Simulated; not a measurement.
# SbI2, PBE: a self-consistent calculation at fixed positions

Program: an electronic-structure code (development build), plane waves with its own PAW datasets. The cell is a known structure type with other elements put in, at an estimated volume. It was generated, and needn't be a real material.

## Input

Lengths are in Å, energies in eV and positions fractional. Keys for the starting density, mixing and convergence are left out.

```yaml
crystal:
  lattice:
    - [2.156844, 3.735757, 0.0]
    - [-2.156844, 3.735757, 0.0]
    - [0.0, 0.0, 6.987546]
  atoms:
    - { symbol: Sb, position: [0.0, 0.0, 0.0] }
    - { symbol: I, position: [0.3333, 0.3334, 0.25] }
    - { symbol: I, position: [0.3334, 0.3333, 0.75] }
kpoints:
  mp_grid: { grid: [5, 5, 3], shift: [0.0, 0.0, 0.0] }
magnetization:
  spin_polarized: false
scf:
  occupations: { method: gaussian, width: 0.011 }
  lower_state_search: "off"
hamiltonian:
  pseudopotentials: { kind: paw }
  xc: pbe
basis:
  ecutwfc: 420
```

## Result

- Free energy: -21509.3640 eV per cell, -7169.7880 eV per atom (its zero depends on the PAW datasets)
- Energy extrapolated to zero smearing: -21509.3639 eV per cell
- Valence electrons: 49
- k-points at the start of the run: 24
- Spin: not polarised

Electrons near each atom are the smooth valence density's integral over a sphere (radii in Å: Sb 1.40, I 1.40). The spheres may overlap, only waves up to 11 Å⁻¹ are summed, and the values aren't ionic charges.

| Atom | Electrons |
|---|---|
| Sb 1 | 12.92 |
| I 2 | 15.09 |
| I 3 | 15.09 |

Long-wave Fourier components of the smooth valence density, as its integral over the cell times exp(-iG·r), in electrons:

| h k l | d, Å | Re | Im |
|---|---|---|---|
| 0 0 1 | 6.987 | 13.2 | 0.00 |
| 0 1 0 | 3.736 | -1.63 | -20.6 |
| 1 0 0 | 3.736 | -1.63 | -20.6 |
| 1 1 0 | 3.736 | -1.63 | 20.6 |
| 0 0 2 | 3.494 | -12.8 | 0.00 |
| 0 1 1 | 3.295 | 9.45 | -0.02 |
| 0 1 -1 | 3.295 | 9.44 | -0.03 |
| 1 0 1 | 3.295 | 9.44 | -0.03 |
| 1 0 -1 | 3.295 | 9.45 | -0.02 |
| 1 1 1 | 3.295 | 9.45 | 0.03 |
| 1 1 -1 | 3.295 | 9.45 | 0.03 |
| 0 1 2 | 2.552 | 16.3 | 15.0 |
| 0 1 -2 | 2.552 | 16.3 | 15.0 |
| 1 0 2 | 2.552 | 16.3 | 15.0 |

This state isn't known to be the ground state.
